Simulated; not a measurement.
# Sb2Te2Se, r2SCAN: a self-consistent calculation at fixed positions

Program: an electronic-structure code (development build), plane waves with its own PAW datasets. The cell is a crystal's, with a point defect. It was generated, and needn't be a real material.

## Input

Lengths are in Å, energies in eV and positions fractional. Keys for the starting density, mixing and convergence are left out.

```yaml
crystal:
  lattice:
    - [2.136874, 3.692873, -0.045198]
    - [-2.130057, 3.688938, -0.007598]
    - [-0.091864, -2.533236, 10.130212]
  atoms:
    - { symbol: Sb, position: [0.43414, 0.364887, 0.191904] }
    - { symbol: Sb, position: [0.592549, 0.534651, 0.792805] }
    - { symbol: Te, position: [0.71618, 0.86297, 0.361239] }
    - { symbol: Se, position: [0.111704, 0.228654, 0.656407] }
    - { symbol: Te, position: [0.992699, 0.03176, 0.98378] }
kpoints:
  mp_grid: { grid: [5, 5, 2], shift: [0.0, 0.0, 0.5] }
magnetization:
  spin_polarized: false
scf:
  occupations: { method: fermi_dirac, width: 0.0409 }
  lower_state_search: "off"
hamiltonian:
  pseudopotentials: { kind: paw }
  xc: r2scan
basis:
  ecutwfc: 500
```

## Result

- Free energy: -32466.3293 eV per cell, -6493.2659 eV per atom (its zero depends on the PAW datasets)
- Energy extrapolated to zero smearing: -32466.3291 eV per cell
- Valence electrons: 78
- k-points at the start of the run: 25
- Spin: not polarised

Electrons near each atom are the smooth valence density's integral over a sphere (radii in Å: Sb 1.40, Te 1.40, Se 1.40). The spheres may overlap, only waves up to 11 Å⁻¹ are summed, and the values aren't ionic charges.

| Atom | Electrons |
|---|---|
| Sb 1 | 12.95 |
| Sb 2 | 12.96 |
| Te 3 | 14.07 |
| Se 4 | 14.98 |
| Te 5 | 14.10 |

Long-wave Fourier components of the smooth valence density, as the integral over the cell of the density times exp(-iG·r), in electrons:

| h k l | d, Å | Re | Im |
|---|---|---|---|
| 0 0 1 | 10.111 | 5.55 | 3.18 |
| 0 0 2 | 5.055 | -14.0 | 0.78 |
| 1 1 -1 | 3.670 | -5.28 | -4.72 |
| 0 1 0 | 3.668 | 2.81 | -11.3 |
| 1 0 0 | 3.659 | 0.17 | 4.69 |
| 1 0 -1 | 3.610 | -3.92 | -13.0 |
| 0 1 -1 | 3.580 | -7.19 | 3.32 |
| 1 1 0 | 3.574 | 4.65 | -4.31 |
| 0 0 3 | 3.370 | 14.7 | -2.04 |
| 1 1 -2 | 3.337 | 9.92 | 0.05 |
| 0 1 1 | 3.329 | 7.11 | -8.49 |
| 1 0 1 | 3.294 | 6.48 | 8.75 |
| 1 0 -2 | 3.189 | 41.0 | 6.45 |
| 0 1 -2 | 3.142 | 42.5 | -1.88 |

This state isn't known to be the ground state.
